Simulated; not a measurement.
# Li2B2O4, PBE: a self-consistent calculation at fixed positions

Program: an electronic-structure code (development build), plane waves with its own PAW datasets. The cell is a crystal's, with a point defect. It was generated, and needn't be a real material. It carries a charge of -1 e.

## Input

Lengths are in Å, energies in eV and positions fractional. Keys for the starting density, mixing and convergence are left out.

```yaml
crystal:
  lattice:
    - [0.145265, 4.081313, 0.03414]
    - [4.153734, 0.145265, 0.166399]
    - [2.020396, 2.086801, -3.077086]
  atoms:
    - { symbol: Li, position: [0.498087, 0.47494, 0.993798] }
    - { symbol: Li, position: [0.244314, 0.753952, 0.513842] }
    - { symbol: B, position: [0.011858, 0.998553, 0.990347] }
    - { symbol: O, position: [0.772025, 0.257213, 0.487685] }
    - { symbol: O, position: [0.36737, 0.285148, 0.734174] }
    - { symbol: O, position: [0.735178, 0.144957, 0.22682] }
    - { symbol: O, position: [0.885142, 0.937496, 0.773476] }
    - { symbol: B, position: [0.022571, 0.638193, 0.236144] }
kpoints:
  mp_grid: { grid: [5, 5, 6], shift: [0.5, 0.5, 0.5] }
magnetization:
  spin_polarized: false
scf:
  occupations: { method: fermi_dirac }
  lower_state_search: "off"
hamiltonian:
  pseudopotentials: { kind: paw }
  xc: pbe
total_charge: -1
basis:
  ecutwfc: 420
```

## Result

- Free energy: -2967.8747 eV per cell, -370.9843 eV per atom (its zero depends on the PAW datasets)
- Energy extrapolated to zero smearing: -2967.8341 eV per cell
- Valence electrons: 37
- k-points at the start of the run: 75
- Spin: not polarised

Electrons near each atom are the smooth valence density's integral over a sphere (radii in Å: Li 1.40, B 1.15, O 0.95). The spheres may overlap, only waves up to 11 Å⁻¹ are summed, and the values aren't ionic charges.

| Atom | Electrons |
|---|---|
| Li 1 | 4.36 |
| Li 2 | 4.58 |
| B 3 | 5.85 |
| O 4 | 6.06 |
| O 5 | 6.02 |
| O 6 | 6.08 |
| O 7 | 6.03 |
| B 8 | 4.07 |

Long-wave Fourier components of the smooth valence density, as the integral over the cell of the density times exp(-iG·r), in electrons:

| h k l | d, Å | Re | Im |
|---|---|---|---|
| 0 1 0 | 3.598 | 4.56 | -7.89 |
| 1 0 0 | 3.446 | 2.04 | 6.21 |
| 1 0 1 | 3.408 | 5.00 | -2.08 |
| 0 1 1 | 3.344 | 0.76 | 3.98 |
| 0 0 1 | 3.169 | -1.71 | 2.85 |
| 1 1 1 | 3.009 | -4.96 | -1.22 |
| 1 -1 0 | 2.806 | 0.36 | 0.49 |
| 1 1 0 | 2.259 | 8.97 | 9.13 |
| 1 -1 1 | 2.150 | 8.45 | 9.57 |
| 1 1 2 | 2.112 | 5.79 | -8.23 |
| 0 2 1 | 2.068 | -0.32 | 0.42 |
| 1 -1 -1 | 2.055 | 4.48 | -9.08 |
| 2 0 1 | 2.037 | -0.84 | 1.89 |
| 0 1 -1 | 1.946 | 0.24 | 0.72 |

This state isn't known to be the ground state.
